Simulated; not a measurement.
# Al2H6Os2K2O4, PBE: a self-consistent calculation at fixed positions

Program: an electronic-structure code (development build), plane waves with its own PAW datasets. The cell is a stack of two films. It was generated, and needn't be a real material.

## Input

Lengths are in Å, energies in eV and positions fractional. Keys for the starting density, mixing and convergence are left out.

```yaml
crystal:
  lattice:
    - [4.905472, -0.016817, 0.024023]
    - [-2.43769, -4.249976, 0.024712]
    - [0.044973, -0.076843, 9.095304]
  atoms:
    - { symbol: Al, position: [0.830957, 0.227177, 0.055163] }
    - { symbol: Al, position: [0.500309, 0.592892, 0.234378] }
    - { symbol: H, position: [0.908081, 0.804653, 0.254994] }
    - { symbol: H, position: [0.021835, 0.002368, 0.020038] }
    - { symbol: H, position: [0.544872, 0.899844, 0.139882] }
    - { symbol: H, position: [0.051759, 0.347576, 0.179976] }
    - { symbol: H, position: [0.590923, 0.423515, 0.111669] }
    - { symbol: H, position: [0.486589, 0.272823, 0.297431] }
    - { symbol: Os, position: [0.523922, 0.635715, 0.602927] }
    - { symbol: Os, position: [0.185954, 0.972163, 0.442773] }
    - { symbol: K, position: [0.854256, 0.322432, 0.725605] }
    - { symbol: K, position: [0.179191, 0.956591, 0.865273] }
    - { symbol: O, position: [0.335667, 0.280507, 0.506194] }
    - { symbol: O, position: [0.530014, 0.653849, 0.802944] }
    - { symbol: O, position: [0.863531, 0.769643, 0.516996] }
    - { symbol: O, position: [0.360031, 0.791765, 0.504654] }
kpoints:
  mp_grid: { grid: [4, 4, 2], shift: [0.5, 0.5, 0.5] }
magnetization:
  spin_polarized: false
scf:
  occupations: { method: fermi_dirac }
  lower_state_search: "off"
hamiltonian:
  pseudopotentials: { kind: paw }
  xc: pbe
basis:
  ecutwfc: 420
```

## Result

- Free energy: -29257.7364 eV per cell, -1828.6085 eV per atom (its zero depends on the PAW datasets)
- Energy extrapolated to zero smearing: -29257.6610 eV per cell
- Valence electrons: 86
- k-points at the start of the run: 16
- Spin: not polarised

Electrons near each atom are the smooth valence density's integral over a sphere (radii in Å: Al 1.40, H 0.66, Os 1.40, K 1.40, O 0.95). The spheres may overlap, only waves up to 11 Å⁻¹ are summed, and the values aren't ionic charges.

| Atom | Electrons |
|---|---|
| Al 1 | 2.42 |
| Al 2 | 2.46 |
| H 3 | 0.64 |
| H 4 | 0.72 |
| H 5 | 0.75 |
| H 6 | 0.75 |
| H 7 | 0.72 |
| H 8 | 0.71 |
| Os 9 | 17.68 |
| Os 10 | 19.11 |
| K 11 | 8.01 |
| K 12 | 8.09 |
| O 13 | 6.72 |
| O 14 | 5.69 |
| O 15 | 6.61 |
| O 16 | 6.48 |

Long-wave Fourier components of the smooth valence density, as its integral over the cell times exp(-iG·r), in electrons:

| h k l | d, Å | Re | Im |
|---|---|---|---|
| 0 0 1 | 9.094 | -31.7 | 16.9 |
| 0 0 2 | 4.547 | 15.0 | -0.88 |
| 1 0 0 | 4.263 | -8.67 | -11.3 |
| 0 1 0 | 4.258 | 4.81 | 14.9 |
| 1 -1 0 | 4.238 | 16.1 | -6.88 |
| 1 0 1 | 3.885 | 2.16 | 3.75 |
| 0 1 1 | 3.882 | -6.31 | -19.4 |
| 1 -1 -1 | 3.841 | -2.80 | 2.99 |
| 1 -1 1 | 3.841 | -18.2 | 6.58 |
| 1 0 -1 | 3.835 | 12.8 | 15.6 |
| 0 1 -1 | 3.831 | 3.52 | -2.76 |
| 1 0 2 | 3.137 | 12.6 | -4.22 |
| 0 1 2 | 3.135 | 12.1 | 24.4 |
| 1 -1 -2 | 3.100 | -6.79 | -8.16 |

This state isn't known to be the ground state.
